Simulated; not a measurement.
# Sn4Y4Au4, PBE: a self-consistent calculation at fixed positions

Program: an electronic-structure code (development build), plane waves with its own PAW datasets. The cell is strained, with displaced atoms. It was generated, and needn't be a real material.

## Input

Lengths are in Å, energies in eV and positions fractional. Keys for the starting density, mixing and convergence are left out.

```yaml
crystal:
  lattice:
    - [7.160996, 4.061586, 0.011156]
    - [-2.369315, 4.030956, 0.012641]
    - [2.394659, 4.068805, 7.396575]
  atoms:
    - { symbol: Sn, position: [0.107314, 0.763453, 0.471675] }
    - { symbol: Sn, position: [0.558695, 0.276823, 0.492809] }
    - { symbol: Sn, position: [0.211017, 0.489553, 0.939474] }
    - { symbol: Sn, position: [0.626221, 0.019262, 0.022088] }
    - { symbol: "Y", position: [0.393487, 0.419175, 0.264279] }
    - { symbol: "Y", position: [0.810872, 0.864352, 0.291603] }
    - { symbol: "Y", position: [0.103878, 0.160658, 0.774573] }
    - { symbol: "Y", position: [0.667167, 0.589286, 0.725092] }
    - { symbol: Au, position: [0.231651, 0.967422, 0.07808] }
    - { symbol: Au, position: [0.784626, 0.480899, 0.079605] }
    - { symbol: Au, position: [0.442572, 0.767285, 0.542059] }
    - { symbol: Au, position: [0.886271, 0.20857, 0.577037] }
kpoints:
  mp_grid: { grid: [3, 4, 3], shift: [0.5, 0.0, 0.0] }
magnetization:
  spin_polarized: false
scf:
  occupations: { method: fermi_dirac }
  lower_state_search: "off"
hamiltonian:
  pseudopotentials: { kind: paw }
  xc: pbe
basis:
  ecutwfc: 420
```

## Result

- Free energy: -92095.0881 eV per cell, -7674.5907 eV per atom (its zero depends on the PAW datasets)
- Energy extrapolated to zero smearing: -92095.0312 eV per cell
- Valence electrons: 176
- k-points at the start of the run: 19
- Spin: not polarised

Electrons near each atom are the smooth valence density's integral over a sphere (radii in Å: Sn 1.40, Y 1.40, Au 1.40). The spheres may overlap, only waves up to 11 Å⁻¹ are summed, and the values aren't ionic charges.

| Atom | Electrons |
|---|---|
| Sn 1 | 12.35 |
| Sn 2 | 12.69 |
| Sn 3 | 12.47 |
| Sn 4 | 12.37 |
| Y 5 | 8.95 |
| Y 6 | 8.95 |
| Y 7 | 8.87 |
| Y 8 | 8.96 |
| Au 9 | 17.95 |
| Au 10 | 17.93 |
| Au 11 | 18.17 |
| Au 12 | 17.94 |

Long-wave Fourier components of the smooth valence density, as the integral over the cell of the density times exp(-iG·r), in electrons:

| h k l | d, Å | Re | Im |
|---|---|---|---|
| 0 0 1 | 7.385 | -5.64 | -3.69 |
| 1 0 1 | 7.199 | 7.94 | -0.64 |
| 1 0 0 | 7.182 | -6.07 | 3.79 |
| 0 1 1 | 4.464 | 6.44 | -8.65 |
| 0 1 0 | 4.450 | 0.36 | -0.55 |
| 1 0 2 | 4.230 | 8.01 | -2.61 |
| 1 0 -1 | 4.220 | 5.03 | -11.6 |
| 2 0 1 | 4.116 | -38.0 | -5.17 |
| 1 -1 0 | 4.093 | -10.3 | -1.64 |
| 1 1 1 | 4.038 | -12.4 | -2.50 |
| 0 0 2 | 3.692 | 44.9 | -28.5 |
| 2 0 2 | 3.599 | 21.5 | 0.20 |
| 2 0 0 | 3.591 | -17.4 | -5.67 |
| 1 -1 -1 | 3.585 | 24.0 | -12.9 |

This state isn't known to be the ground state.
